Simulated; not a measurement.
# CdPtC6N6, LDA: a self-consistent calculation at fixed positions

Program: an electronic-structure code (development build), plane waves with its own PAW datasets. The cell matches entry 4100922 of the Crystallography Open Database, at 0.969 times its volume per atom.

## Input

Lengths are in Å, energies in eV and positions fractional. Keys for the starting density, mixing and convergence are left out.

```yaml
crystal:
  lattice:
    - [0.0, 5.41703561, 5.41703561]
    - [5.41703561, 0.0, 5.41703561]
    - [5.41703561, 5.41703561, 0.0]
  atoms:
    - { symbol: Cd, position: [0.5, 0.5, 0.5] }
    - { symbol: Pt, position: [0.0, 0.0, 0.0] }
    - { symbol: C, position: [0.1861, 0.1861, 0.8139] }
    - { symbol: C, position: [0.8139, 0.8139, 0.1861] }
    - { symbol: C, position: [0.8139, 0.1861, 0.1861] }
    - { symbol: C, position: [0.1861, 0.8139, 0.8139] }
    - { symbol: C, position: [0.1861, 0.8139, 0.1861] }
    - { symbol: C, position: [0.8139, 0.1861, 0.8139] }
    - { symbol: "N", position: [0.2857, 0.2857, 0.7143] }
    - { symbol: "N", position: [0.7143, 0.7143, 0.2857] }
    - { symbol: "N", position: [0.7143, 0.2857, 0.2857] }
    - { symbol: "N", position: [0.2857, 0.7143, 0.7143] }
    - { symbol: "N", position: [0.2857, 0.7143, 0.2857] }
    - { symbol: "N", position: [0.7143, 0.2857, 0.7143] }
kpoints:
  mp_grid: { grid: [3, 3, 3], shift: [0.0, 0.0, 0.0] }
magnetization:
  spin_polarized: false
scf:
  occupations: { method: gaussian, width: 0.0783 }
  lower_state_search: "off"
hamiltonian:
  pseudopotentials: { kind: paw }
  xc: lda
basis:
  ecutwfc: 420
```

## Result

- Free energy: -24054.7547 eV per cell, -1718.1968 eV per atom (its zero depends on the PAW datasets)
- Energy extrapolated to zero smearing: -24054.7547 eV per cell
- Valence electrons: 92
- k-points at the start of the run: 4
- Spin: not polarised

Electrons near each atom are the smooth valence density's integral over a sphere (radii in Å: Cd 1.40, Pt 1.40, C 1.06, N 1.02). The spheres may overlap, only waves up to 11 Å⁻¹ are summed, and the values aren't ionic charges.

| Atom | Electrons |
|---|---|
| Cd 1 | 18.70 |
| Pt 2 | 17.82 |
| C 3 | 5.00 |
| C 4 | 5.00 |
| C 5 | 5.00 |
| C 6 | 5.00 |
| C 7 | 5.00 |
| C 8 | 5.00 |
| N 9 | 5.50 |
| N 10 | 5.50 |
| N 11 | 5.50 |
| N 12 | 5.50 |
| N 13 | 5.50 |
| N 14 | 5.50 |

Long-wave Fourier components of the smooth valence density, as its integral over the cell times exp(-iG·r), in electrons:

| h k l | d, Å | Re | Im |
|---|---|---|---|
| 0 0 1 | 6.255 | -0.28 | 0.00 |
| 0 1 0 | 6.255 | -0.28 | 0.00 |
| 1 0 0 | 6.255 | -0.28 | 0.00 |
| 1 1 1 | 6.255 | -0.28 | 0.00 |
| 0 1 1 | 5.417 | 50.7 | 0.00 |
| 1 0 1 | 5.417 | 50.7 | 0.00 |
| 1 1 0 | 5.417 | 50.7 | 0.00 |
| 0 1 -1 | 3.830 | 19.7 | 0.00 |
| 1 0 -1 | 3.830 | 19.7 | 0.00 |
| 1 1 2 | 3.830 | 19.7 | 0.00 |
| 1 2 1 | 3.830 | 19.7 | 0.00 |
| 1 -1 0 | 3.830 | 19.7 | 0.00 |
| 2 1 1 | 3.830 | 19.7 | 0.00 |
| 0 1 2 | 3.267 | -2.07 | 0.00 |

This state isn't known to be the ground state.
